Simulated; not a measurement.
# ReSe, HSE06: a self-consistent calculation at fixed positions

Program: an electronic-structure code (development build), plane waves with its own PAW datasets. The cell is a known structure type with other elements put in, then strained and with its atoms displaced. It was generated, and needn't be a real material.

## Input

Lengths are in Å, energies in eV and positions fractional. Keys for the starting density, mixing and convergence are left out.

```yaml
crystal:
  lattice:
    - [0.051448, 3.133581, 3.194504]
    - [2.93363, 0.170524, 3.075428]
    - [3.015125, 3.095999, 0.089029]
  atoms:
    - { symbol: Re, position: [0.992828, 0.001643, 0.014342] }
    - { symbol: Se, position: [0.285923, 0.195426, 0.248162] }
kpoints:
  mp_grid: { grid: [3, 3, 3], shift: [0, 0, 0] }
magnetization:
  spin_polarized: false
scf:
  occupations: { method: methfessel_paxton, width: 0.0241 }
hamiltonian:
  pseudopotentials: { kind: paw }
  xc: hse06
basis:
  ecutwfc: 420
```

## Result

The hybrid ran on the mesh above. Its free energy and density were then corrected to a 5×5×5 mesh, by adding the change that a PBE run showed between the two meshes.

- Free energy: -16336.6361 eV per cell, -8168.3181 eV per atom (its zero depends on the PAW datasets)
- Valence electrons: 31
- k-points at the start of the run: 14
- Spin: not polarised

Electrons near each atom are the smooth valence density's integral over a sphere (radii in Å: Re 1.40, Se 1.40). The spheres may overlap, only waves up to 11 Å⁻¹ are summed, and the values aren't ionic charges.

| Atom | Electrons |
|---|---|
| Re 1 | 13.29 |
| Se 2 | 15.10 |

Long-wave Fourier components of the smooth valence density, as its integral over the cell times exp(-iG·r), in electrons:

| h k l | d, Å | Re | Im |
|---|---|---|---|
| 1 1 1 | 3.605 | 8.13 | 11.4 |
| 1 0 0 | 3.522 | 6.81 | -11.2 |
| 0 0 1 | 3.473 | 9.43 | -12.7 |
| 0 1 0 | 3.346 | 12.9 | -11.0 |
| 1 1 0 | 3.085 | -2.46 | -0.96 |
| 1 0 1 | 3.022 | -2.33 | 1.92 |
| 0 1 1 | 2.946 | -2.02 | -4.49 |
| 2 1 1 | 2.236 | 14.1 | -0.89 |
| 1 1 2 | 2.159 | 13.4 | 0.41 |
| 1 0 -1 | 2.144 | 13.1 | -1.25 |
| 1 2 1 | 2.118 | 12.4 | 3.38 |
| 0 1 -1 | 2.089 | 12.6 | 3.03 |
| 1 -1 0 | 2.064 | 11.5 | -4.03 |
| 2 2 1 | 1.886 | 5.92 | -7.09 |

This state isn't known to be the ground state.
